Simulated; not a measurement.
# SrAs4Rh6, r2SCAN +U: a self-consistent calculation at fixed positions

Program: an electronic-structure code (development build), plane waves with its own PAW datasets. The cell is strained, with displaced atoms. It was generated, and needn't be a real material.

## Input

Lengths are in Å, energies in eV and positions fractional. Keys for the starting density, mixing and convergence are left out.

```yaml
crystal:
  lattice:
    - [7.230808, -0.038574, -0.013594]
    - [-3.64881, 6.045101, -0.002914]
    - [-0.007204, -0.005943, 3.648761]
  atoms:
    - { symbol: Sr, position: [0.008694, 0.001069, 0.986885] }
    - { symbol: As, position: [0.803312, 0.174733, 0.478732] }
    - { symbol: As, position: [0.359571, 0.189982, 0.507298] }
    - { symbol: As, position: [0.818382, 0.623304, 0.47819] }
    - { symbol: Rh, position: [0.532319, 0.464837, 0.95041] }
    - { symbol: Rh, position: [0.934011, 0.45182, 0.010047] }
    - { symbol: Rh, position: [0.534944, 0.089376, 0.018177] }
    - { symbol: As, position: [0.353804, 0.683131, 0.021099] }
    - { symbol: Rh, position: [0.177642, 0.789828, 0.516651] }
    - { symbol: Rh, position: [0.595788, 0.795549, 0.503635] }
    - { symbol: Rh, position: [0.211815, 0.412857, 0.474469] }
kpoints:
  mp_grid: { grid: [3, 3, 5], shift: [0.5, 0.0, 0.5] }
magnetization:
  spin_polarized: false
scf:
  occupations: { method: cold, width: 0.1703 }
  lower_state_search: "off"
hamiltonian:
  pseudopotentials: { kind: paw }
  xc: r2scan
  hubbard:
    projectors: all-electron-ortho-atomic
    sites: [{ species: Rh, l: d, u_eff: 1.09 }]
basis:
  ecutwfc: 500
```

## Result

- Free energy: -61506.1861 eV per cell, -5591.4715 eV per atom (its zero depends on the PAW datasets)
- Energy extrapolated to zero smearing: -61506.1802 eV per cell
- Valence electrons: 172
- k-points at the start of the run: 23
- Spin: not polarised

Electrons near each atom are the smooth valence density's integral over a sphere (radii in Å: Sr 1.40, As 1.40, Rh 1.40). The spheres may overlap, only waves up to 11 Å⁻¹ are summed, and the values aren't ionic charges.

| Atom | Electrons |
|---|---|
| Sr 1 | 8.36 |
| As 2 | 14.73 |
| As 3 | 14.80 |
| As 4 | 14.72 |
| Rh 5 | 16.70 |
| Rh 6 | 16.63 |
| Rh 7 | 16.66 |
| As 8 | 14.95 |
| Rh 9 | 16.77 |
| Rh 10 | 16.86 |
| Rh 11 | 16.80 |

Eigenvalues of the Hubbard occupation matrices (for one spin):

- Rh 5 4d: 0.75 0.82 0.84 0.87 0.94
- Rh 6 4d: 0.73 0.82 0.84 0.87 0.95
- Rh 7 4d: 0.75 0.81 0.84 0.88 0.95
- Rh 9 4d: 0.79 0.83 0.86 0.90 0.91
- Rh 10 4d: 0.80 0.83 0.86 0.88 0.89
- Rh 11 4d: 0.80 0.82 0.85 0.88 0.92

Long-wave Fourier components of the smooth valence density, as its integral over the cell times exp(-iG·r), in electrons:

| h k l | d, Å | Re | Im |
|---|---|---|---|
| 1 -1 0 | 6.230 | -14.4 | 2.71 |
| 1 0 0 | 6.170 | -16.6 | -3.87 |
| 0 1 0 | 6.026 | -17.2 | 2.52 |
| 0 0 1 | 3.649 | -17.2 | -2.35 |
| 2 -1 0 | 3.615 | -10.6 | -6.74 |
| 1 -2 0 | 3.528 | -5.28 | -2.17 |
| 1 1 0 | 3.495 | -5.35 | 2.23 |
| 1 -1 -1 | 3.151 | -16.2 | -8.74 |
| 1 0 -1 | 3.148 | -12.7 | 7.04 |
| 1 -1 1 | 3.146 | -7.23 | 2.21 |
| 1 0 1 | 3.134 | -10.9 | 0.99 |
| 0 1 -1 | 3.126 | -7.60 | -6.05 |
| 0 1 1 | 3.117 | -9.59 | -6.75 |
| 2 -2 0 | 3.115 | -4.17 | -9.46 |

This state isn't known to be the ground state.
